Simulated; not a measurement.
# P2Ni2Eu, r2SCAN: a self-consistent calculation at fixed positions

Program: an electronic-structure code (development build), plane waves with its own PAW datasets. The cell is strained, with displaced atoms. It was generated, and needn't be a real material.

## Input

Lengths are in Å, energies in eV and positions fractional. Keys for the starting density, mixing and convergence are left out.

```yaml
crystal:
  lattice:
    - [0.037393, 3.834471, 0.111438]
    - [3.852331, 0.037393, -0.054561]
    - [2.010459, 1.801954, -4.71915]
  atoms:
    - { symbol: P, position: [0.428886, 0.403999, 0.281926] }
    - { symbol: P, position: [0.625734, 0.583048, 0.762218] }
    - { symbol: Ni, position: [0.772437, 0.284591, 0.51892] }
    - { symbol: Ni, position: [0.237625, 0.780478, 0.498688] }
    - { symbol: Eu, position: [0.960099, 0.970942, 0.050038] }
kpoints:
  mp_grid: { grid: [5, 5, 4], shift: [0.0, 0.5, 0.0] }
magnetization:
  spin_polarized: true
scf:
  occupations: { method: fermi_dirac }
hamiltonian:
  pseudopotentials: { kind: paw }
  xc: r2scan
basis:
  ecutwfc: 500
```

## Result

- Free energy: -21992.7933 eV per cell, -4398.5587 eV per atom (its zero depends on the PAW datasets)
- Energy extrapolated to zero smearing: -21992.7355 eV per cell
- Valence electrons: 63
- k-points at the start of the run: 51
- Spin: collinear
- Total spin moment of the cell: about 6.7 μB

Electrons near each atom are the smooth valence density's integral over a sphere (radii in Å: P 1.39, Ni 1.38, Eu 1.40). The spheres may overlap, only waves up to 11 Å⁻¹ are summed, and the values aren't ionic charges. The spin moments are the program's own, from other spheres that don't overlap.

| Atom | Electrons | Spin moment, μB |
|---|---|---|
| P 1 | 5.34 | -0.01 |
| P 2 | 5.16 | -0.01 |
| Ni 3 | 18.53 | 0.00 |
| Ni 4 | 18.31 | -0.01 |
| Eu 5 | 15.03 | 6.49 |

Long-wave Fourier components of the smooth valence density, as the integral over the cell of the density times exp(-iG·r), in electrons:

| h k l | d, Å | Re | Im |
|---|---|---|---|
| 0 0 1 | 4.740 | -19.7 | -2.27 |
| 1 0 0 | 3.624 | 10.1 | 3.43 |
| 0 1 1 | 3.604 | 11.0 | -1.83 |
| 0 1 0 | 3.532 | 6.44 | 1.94 |
| 1 0 1 | 3.482 | 3.59 | 0.52 |
| 1 1 1 | 2.744 | -13.3 | 7.75 |
| 1 -1 0 | 2.688 | -14.0 | -4.48 |
| 1 0 -1 | 2.509 | 7.10 | 4.25 |
| 0 1 2 | 2.478 | 5.80 | -2.83 |
| 0 1 -1 | 2.409 | 6.64 | 4.04 |
| 1 -1 -1 | 2.401 | 30.3 | 8.39 |
| 1 1 0 | 2.396 | 30.9 | -2.50 |
| 1 0 2 | 2.371 | 14.0 | -4.25 |
| 0 0 2 | 2.370 | 27.8 | -6.51 |

This state isn't known to be the ground state.
